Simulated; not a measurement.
# FeO6TeBa2, a composed functional: a self-consistent calculation at fixed positions

Program: an electronic-structure code (development build), plane waves with its own PAW datasets. The cell is a known structure type with other elements put in, at an estimated volume. It was generated, and needn't be a real material.

## Input

Lengths are in Å, energies in eV and positions fractional. Keys for the starting density, mixing and convergence are left out.

```yaml
crystal:
  lattice:
    - [0.0, 5.66478127, 0.0]
    - [5.66478127, 0.0, 0.0]
    - [2.83239064, 2.83239064, -4.37887391]
  atoms:
    - { symbol: Fe, position: [0.0, 0.0, 0.0] }
    - { symbol: O, position: [0.244, 0.263, 0.0] }
    - { symbol: O, position: [0.263, 0.756, 0.0] }
    - { symbol: O, position: [0.756, 0.737, 0.0] }
    - { symbol: O, position: [0.737, 0.244, 0.0] }
    - { symbol: Te, position: [0.5, 0.5, 0.0] }
    - { symbol: O, position: [0.281, 0.281, 0.438] }
    - { symbol: O, position: [0.719, 0.719, 0.562] }
    - { symbol: Ba, position: [0.75, 0.25, 0.5] }
    - { symbol: Ba, position: [0.25, 0.75, 0.5] }
kpoints:
  mp_grid: { grid: [4, 4, 4], shift: [0.0, 0.0, 0.0] }
magnetization:
  spin_polarized: false
scf:
  occupations: { method: methfessel_paxton, width: 0.0744 }
  lower_state_search: "off"
hamiltonian:
  pseudopotentials: { kind: paw }
  xc: { exchange: { rpbe: 0.32, slater: 0.68 }, correlation: pbesol }
basis:
  ecutwfc: 420
```

## Result

- Free energy: -26220.0540 eV per cell, -2622.0054 eV per atom (its zero depends on the PAW datasets)
- Energy extrapolated to zero smearing: -26220.0525 eV per cell
- Valence electrons: 88
- k-points at the start of the run: 14
- Spin: not polarised

Electrons near each atom are the smooth valence density's integral over a sphere (radii in Å: Fe 1.40, O 0.95, Te 1.40, Ba 1.40). The spheres may overlap, only waves up to 11 Å⁻¹ are summed, and the values aren't ionic charges.

| Atom | Electrons |
|---|---|
| Fe 1 | 15.60 |
| O 2 | 5.65 |
| O 3 | 5.65 |
| O 4 | 5.65 |
| O 5 | 5.65 |
| Te 6 | 15.18 |
| O 7 | 5.66 |
| O 8 | 5.66 |
| Ba 9 | 7.37 |
| Ba 10 | 7.37 |

Long-wave Fourier components of the smooth valence density, as its integral over the cell times exp(-iG·r), in electrons:

| h k l | d, Å | Re | Im |
|---|---|---|---|
| 0 1 0 | 4.756 | -1.17 | 0.00 |
| 0 1 1 | 4.756 | -1.17 | 0.00 |
| 1 0 0 | 4.756 | -1.17 | 0.00 |
| 1 0 1 | 4.756 | -1.17 | 0.00 |
| 0 0 1 | 4.379 | 24.9 | 0.00 |
| 1 1 1 | 4.006 | 23.8 | 0.00 |
| 1 -1 0 | 4.006 | 23.8 | 0.00 |
| 1 1 0 | 2.956 | 18.6 | 0.00 |
| 1 1 2 | 2.956 | 18.6 | 0.00 |
| 1 -1 1 | 2.956 | 18.6 | 0.00 |
| 1 -1 -1 | 2.956 | 18.6 | 0.00 |
| 0 2 1 | 2.832 | 17.3 | 0.00 |
| 2 0 1 | 2.832 | 17.3 | 0.00 |
| 0 1 2 | 2.595 | 6.43 | 0.00 |

This state isn't known to be the ground state.
